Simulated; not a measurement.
# Rh4Ho2, PBE: a self-consistent calculation at fixed positions

Program: an electronic-structure code (development build), plane waves with its own PAW datasets. The cell is a known structure type with other elements put in, then strained and with its atoms displaced. It was generated, and needn't be a real material.

## Input

Lengths are in Å, energies in eV and positions fractional. Keys for the starting density, mixing and convergence are left out.

```yaml
crystal:
  lattice:
    - [0.005704, 3.626538, 3.57934]
    - [3.570865, 0.010354, 3.57469]
    - [3.626865, 3.677887, -0.045646]
  atoms:
    - { symbol: Rh, position: [0.647306, 0.63073, 0.608003], spin: 1.0 }
    - { symbol: Rh, position: [0.127887, 0.590903, 0.647122], spin: 1.0 }
    - { symbol: Rh, position: [0.658346, 0.624274, 0.104962], spin: 1.0 }
    - { symbol: Rh, position: [0.631176, 0.120003, 0.620476], spin: 1.0 }
    - { symbol: Ho, position: [0.015812, 0.973322, 0.01212], spin: 4.0 }
    - { symbol: Ho, position: [0.268165, 0.246464, 0.274601], spin: 4.0 }
kpoints:
  mp_grid: { grid: [4, 4, 4], shift: [0.5, 0.0, 0.0] }
magnetization:
  spin_polarized: true
scf:
  occupations: { method: fermi_dirac }
hamiltonian:
  pseudopotentials: { kind: paw }
  xc: pbe
basis:
  ecutwfc: 420
```

## Result

- Free energy: -48252.8135 eV per cell, -8042.1356 eV per atom (its zero depends on the PAW datasets)
- Energy extrapolated to zero smearing: -48252.6938 eV per cell
- Valence electrons: 110
- k-points at the start of the run: 32
- Spin: collinear
- Total spin moment of the cell: about 7.6 μB

Electrons near each atom are the smooth valence density's integral over a sphere (radii in Å: Rh 1.40, Ho 1.40). The spheres may overlap, only waves up to 11 Å⁻¹ are summed, and the values aren't ionic charges. The spin moments are the program's own, from other spheres that don't overlap.

| Atom | Electrons | Spin moment, μB |
|---|---|---|
| Rh 1 | 16.72 | 0.04 |
| Rh 2 | 16.75 | 0.02 |
| Rh 3 | 16.70 | 0.03 |
| Rh 4 | 16.71 | 0.04 |
| Ho 5 | 19.14 | 3.71 |
| Ho 6 | 19.13 | 3.71 |

Long-wave Fourier components of the smooth valence density, as its integral over the cell times exp(-iG·r), in electrons:

| h k l | d, Å | Re | Im |
|---|---|---|---|
| 0 0 1 | 4.232 | -3.80 | 2.57 |
| 1 1 1 | 4.161 | 2.17 | -3.72 |
| 1 0 0 | 4.153 | -0.66 | 4.12 |
| 0 1 0 | 4.145 | -3.51 | 3.57 |
| 1 0 1 | 3.647 | 2.75 | 1.20 |
| 1 1 0 | 3.599 | -6.91 | 2.63 |
| 0 1 1 | 3.595 | -0.46 | 3.32 |
| 1 1 2 | 2.582 | 22.9 | -6.79 |
| 0 1 -1 | 2.576 | 22.8 | 8.00 |
| 1 0 -1 | 2.562 | 24.0 | -0.72 |
| 2 1 1 | 2.547 | 22.7 | -6.67 |
| 1 -1 0 | 2.539 | 23.1 | -4.86 |
| 1 2 1 | 2.526 | 22.7 | 1.49 |
| 1 0 2 | 2.213 | 23.2 | 20.4 |

This state isn't known to be the ground state. An open f shell has many self-consistent states, and a run often ends in a higher one.
